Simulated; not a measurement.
# SiIr3, PBEsol: a self-consistent calculation at fixed positions

Program: an electronic-structure code (development build), plane waves with its own PAW datasets. The cell is a known structure type with other elements put in, at an estimated volume. It was generated, and needn't be a real material.

## Input

Lengths are in Å, energies in eV and positions fractional. Keys for the starting density, mixing and convergence are left out.

```yaml
crystal:
  lattice:
    - [3.910187, 0.0, 0.0]
    - [0.0, 3.910187, 0.0]
    - [0.0, 0.0, 3.910187]
  atoms:
    - { symbol: Si, position: [0.0, 0.0, 0.0] }
    - { symbol: Ir, position: [0.0, 0.5, 0.5] }
    - { symbol: Ir, position: [0.5, 0.0, 0.5] }
    - { symbol: Ir, position: [0.5, 0.5, 0.0] }
kpoints:
  mp_grid: { grid: [5, 5, 5], shift: [0.5, 0.5, 0.5] }
magnetization:
  spin_polarized: false
scf:
  occupations: { method: fermi_dirac }
  lower_state_search: "off"
hamiltonian:
  pseudopotentials: { kind: paw }
  xc: pbesol
basis:
  ecutwfc: 420
```

## Result

- Free energy: -36018.9620 eV per cell, -9004.7405 eV per atom (its zero depends on the PAW datasets)
- Energy extrapolated to zero smearing: -36018.8972 eV per cell
- Valence electrons: 55
- k-points at the start of the run: 10
- Spin: not polarised

Electrons near each atom are the smooth valence density's integral over a sphere (radii in Å: Si 1.40, Ir 1.40). The spheres may overlap, only waves up to 11 Å⁻¹ are summed, and the values aren't ionic charges.

| Atom | Electrons |
|---|---|
| Si 1 | 3.36 |
| Ir 2 | 16.02 |
| Ir 3 | 16.02 |
| Ir 4 | 16.02 |

Long-wave Fourier components of the smooth valence density, as the integral over the cell of the density times exp(-iG·r), in electrons:

| h k l | d, Å | Re | Im |
|---|---|---|---|
| 0 0 1 | 3.910 | -10.4 | 0.00 |
| 0 1 0 | 3.910 | -10.4 | 0.00 |
| 1 0 0 | 3.910 | -10.4 | 0.00 |
| 0 1 1 | 2.765 | -8.36 | 0.00 |
| 0 1 -1 | 2.765 | -8.36 | 0.00 |
| 1 0 1 | 2.765 | -8.36 | 0.00 |
| 1 0 -1 | 2.765 | -8.36 | 0.00 |
| 1 1 0 | 2.765 | -8.36 | 0.00 |
| 1 -1 0 | 2.765 | -8.36 | 0.00 |
| 1 1 1 | 2.257 | 21.0 | 0.00 |
| 1 1 -1 | 2.257 | 21.0 | 0.00 |
| 1 -1 1 | 2.257 | 21.0 | 0.00 |
| 1 -1 -1 | 2.257 | 21.0 | 0.00 |
| 0 0 2 | 1.955 | 16.2 | 0.00 |

This state isn't known to be the ground state.
